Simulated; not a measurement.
# Se4Be4K4, r2SCAN: a self-consistent calculation at fixed positions

Program: an electronic-structure code (development build), plane waves with its own PAW datasets. The cell is a known structure type with other elements put in, at an estimated volume. It was generated, and needn't be a real material.

## Input

Lengths are in Å, energies in eV and positions fractional. Keys for the starting density, mixing and convergence are left out.

```yaml
crystal:
  lattice:
    - [7.620218, 0.0, 0.0]
    - [0.0, 4.552473, 0.0]
    - [0.0, 0.0, 8.175928]
  atoms:
    - { symbol: Se, position: [0.2214, 0.25, 0.3956] }
    - { symbol: Se, position: [0.2786, 0.75, 0.8956] }
    - { symbol: Se, position: [0.7214, 0.25, 0.1044] }
    - { symbol: Se, position: [0.7786, 0.75, 0.6044] }
    - { symbol: Be, position: [0.353, 0.25, 0.0757] }
    - { symbol: Be, position: [0.147, 0.75, 0.5757] }
    - { symbol: Be, position: [0.853, 0.25, 0.4243] }
    - { symbol: Be, position: [0.647, 0.75, 0.9243] }
    - { symbol: K, position: [0.4867, 0.25, 0.6847] }
    - { symbol: K, position: [0.0133, 0.75, 0.1847] }
    - { symbol: K, position: [0.9867, 0.25, 0.8153] }
    - { symbol: K, position: [0.5133, 0.75, 0.3153] }
kpoints:
  mp_grid: { grid: [3, 4, 3], shift: [0.5, 0.0, 0.0] }
magnetization:
  spin_polarized: false
scf:
  occupations: { method: gaussian, width: 0.1609 }
  lower_state_search: "off"
hamiltonian:
  pseudopotentials: { kind: paw }
  xc: r2scan
basis:
  ecutwfc: 500
```

## Result

- Free energy: -28456.8478 eV per cell, -2371.4040 eV per atom (its zero depends on the PAW datasets)
- Energy extrapolated to zero smearing: -28456.8132 eV per cell
- Valence electrons: 108
- k-points at the start of the run: 12
- Spin: not polarised

Electrons near each atom are the smooth valence density's integral over a sphere (radii in Å: Se 1.40, Be 1.31, K 1.40). The spheres may overlap, only waves up to 11 Å⁻¹ are summed, and the values aren't ionic charges.

| Atom | Electrons |
|---|---|
| Se 1 | 14.94 |
| Se 2 | 14.94 |
| Se 3 | 14.94 |
| Se 4 | 14.94 |
| Be 5 | 1.23 |
| Be 6 | 1.23 |
| Be 7 | 1.23 |
| Be 8 | 1.23 |
| K 9 | 7.90 |
| K 10 | 7.90 |
| K 11 | 7.90 |
| K 12 | 7.90 |

Long-wave Fourier components of the smooth valence density, as its integral over the cell times exp(-iG·r), in electrons:

| h k l | d, Å | Re | Im |
|---|---|---|---|
| 1 0 1 | 5.574 | 0.74 | 0.00 |
| 1 0 -1 | 5.574 | 0.74 | 0.00 |
| 0 0 2 | 4.088 | -2.07 | 0.00 |
| 0 1 1 | 3.978 | -9.93 | 0.00 |
| 0 1 -1 | 3.978 | 9.93 | 0.00 |
| 2 0 0 | 3.810 | -24.1 | 0.00 |
| 1 0 2 | 3.602 | 42.7 | 0.00 |
| 1 0 -2 | 3.602 | -42.7 | 0.00 |
| 1 1 1 | 3.526 | 36.3 | 0.00 |
| 1 1 -1 | 3.526 | 36.3 | 0.00 |
| 1 -1 1 | 3.526 | -36.3 | 0.00 |
| 1 -1 -1 | 3.526 | -36.3 | 0.00 |
| 2 0 1 | 3.454 | -12.5 | 0.00 |
| 2 0 -1 | 3.454 | 12.5 | 0.00 |

This state isn't known to be the ground state.
